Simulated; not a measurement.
# AgAs, r2SCAN: a self-consistent calculation at fixed positions

Program: an electronic-structure code (development build), plane waves with its own PAW datasets. The cell is a known structure type with other elements put in, then strained and with its atoms displaced. It was generated, and needn't be a real material.

## Input

Lengths are in Å, energies in eV and positions fractional. Keys for the starting density, mixing and convergence are left out.

```yaml
crystal:
  lattice:
    - [0.046157, 2.925806, 2.958671]
    - [3.060946, 0.005128, 2.9997]
    - [2.994609, 2.900499, 0.071464]
  atoms:
    - { symbol: Ag, position: [0.016629, 0.978966, 0.984421] }
    - { symbol: As, position: [0.249544, 0.262323, 0.235175] }
kpoints:
  mp_grid: { grid: [5, 5, 5], shift: [0.5, 0.5, 0.5] }
magnetization:
  spin_polarized: false
scf:
  occupations: { method: fermi_dirac, width: 0.0179 }
  lower_state_search: "off"
hamiltonian:
  pseudopotentials: { kind: paw }
  xc: r2scan
basis:
  ecutwfc: 500
```

## Result

- Free energy: -12467.3844 eV per cell, -6233.6922 eV per atom (its zero depends on the PAW datasets)
- Energy extrapolated to zero smearing: -12467.3830 eV per cell
- Valence electrons: 34
- k-points at the start of the run: 63
- Spin: not polarised

Electrons near each atom are the smooth valence density's integral over a sphere (radii in Å: Ag 1.40, As 1.40). The spheres may overlap, only waves up to 11 Å⁻¹ are summed, and the values aren't ionic charges.

| Atom | Electrons |
|---|---|
| Ag 1 | 18.15 |
| As 2 | 13.97 |

Long-wave Fourier components of the smooth valence density, as its integral over the cell times exp(-iG·r), in electrons:

| h k l | d, Å | Re | Im |
|---|---|---|---|
| 1 1 1 | 3.455 | 13.5 | 12.6 |
| 0 1 0 | 3.446 | 12.8 | -8.99 |
| 1 0 0 | 3.386 | 13.6 | -12.2 |
| 0 0 1 | 3.346 | 14.4 | -9.30 |
| 0 1 1 | 3.003 | 2.27 | 2.72 |
| 1 1 0 | 2.942 | 2.57 | 1.07 |
| 1 0 1 | 2.910 | 2.55 | -1.01 |
| 1 2 1 | 2.142 | 16.4 | 1.88 |
| 1 -1 0 | 2.097 | 16.1 | -1.49 |
| 1 1 2 | 2.083 | 16.0 | 2.79 |
| 2 1 1 | 2.080 | 16.2 | 0.35 |
| 1 0 -1 | 2.063 | 15.9 | -2.42 |
| 0 1 -1 | 2.058 | 15.9 | -0.95 |
| 0 2 1 | 1.823 | 7.20 | 9.01 |

This state isn't known to be the ground state.
